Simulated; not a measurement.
# LuO6, r2SCAN: a self-consistent calculation at fixed positions

Program: an electronic-structure code (development build), plane waves with its own PAW datasets. The system is an isolated atom, molecule or cluster in a periodic box.

## Input

Lengths are in Å, energies in eV and positions fractional. Keys for the starting density, mixing and convergence are left out.

```yaml
crystal:
  lattice:
    - [11.705467, 0.0, 0.0]
    - [0.0, 12.144267, 0.0]
    - [0.0, 0.0, 11.570818]
  atoms:
    - { symbol: Lu, position: [0.499298978, 0.502532506, 0.504135019] }
    - { symbol: O, position: [0.407459063, 0.539814958, 0.343934531] }
    - { symbol: O, position: [0.485879942, 0.327694035, 0.461333025] }
    - { symbol: O, position: [0.595304195, 0.452167033, 0.656065469] }
    - { symbol: O, position: [0.522605439, 0.672305965, 0.541642896] }
    - { symbol: O, position: [0.339978214, 0.492357717, 0.601773582] }
    - { symbol: O, position: [0.660021786, 0.509035186, 0.40592207] }
kpoints:
  mp_grid: { grid: [1, 1, 1], shift: [0.0, 0.0, 0.0] }
magnetization:
  spin_polarized: false
scf:
  occupations: { method: gaussian, width: 0.0552 }
  lower_state_search: "off"
hamiltonian:
  pseudopotentials: { kind: paw }
  xc: r2scan
total_charge: 1
basis:
  ecutwfc: 500
```

## Result

- Free energy: -18117.9893 eV per cell, -2588.2842 eV per atom (its zero depends on the PAW datasets)
- Energy extrapolated to zero smearing: -18117.9447 eV per cell
- Valence electrons: 60
- k-points at the start of the run: 1
- Spin: not polarised

Electrons near each atom are the smooth valence density's integral over a sphere (radii in Å: Lu 1.40, O 0.95). The spheres may overlap, only waves up to 11 Å⁻¹ are summed, and the values aren't ionic charges.

| Atom | Electrons |
|---|---|
| Lu 1 | 23.13 |
| O 2 | 5.13 |
| O 3 | 5.13 |
| O 4 | 5.14 |
| O 5 | 5.16 |
| O 6 | 5.14 |
| O 7 | 5.13 |

Long-wave Fourier components of the smooth valence density, as its integral over the cell times exp(-iG·r), in electrons:

| h k l | d, Å | Re | Im |
|---|---|---|---|
| 0 1 0 | 12.144 | -51.9 | 0.15 |
| 1 0 0 | 11.706 | -51.0 | 0.29 |
| 0 0 1 | 11.571 | -50.8 | 0.95 |
| 1 1 0 | 8.428 | 43.6 | -0.23 |
| 1 -1 0 | 8.428 | 43.4 | 0.08 |
| 0 1 1 | 8.377 | 43.9 | -1.05 |
| 0 1 -1 | 8.377 | 43.1 | 0.57 |
| 1 0 1 | 8.229 | 44.0 | -1.14 |
| 1 0 -1 | 8.229 | 44.1 | 0.40 |
| 1 1 1 | 6.812 | -36.8 | 1.13 |
| 1 1 -1 | 6.812 | -36.5 | -0.32 |
| 1 -1 1 | 6.812 | -38.3 | 0.53 |
| 1 -1 -1 | 6.812 | -37.3 | -0.60 |
| 0 2 0 | 6.072 | 36.0 | -0.32 |

This state isn't known to be the ground state.
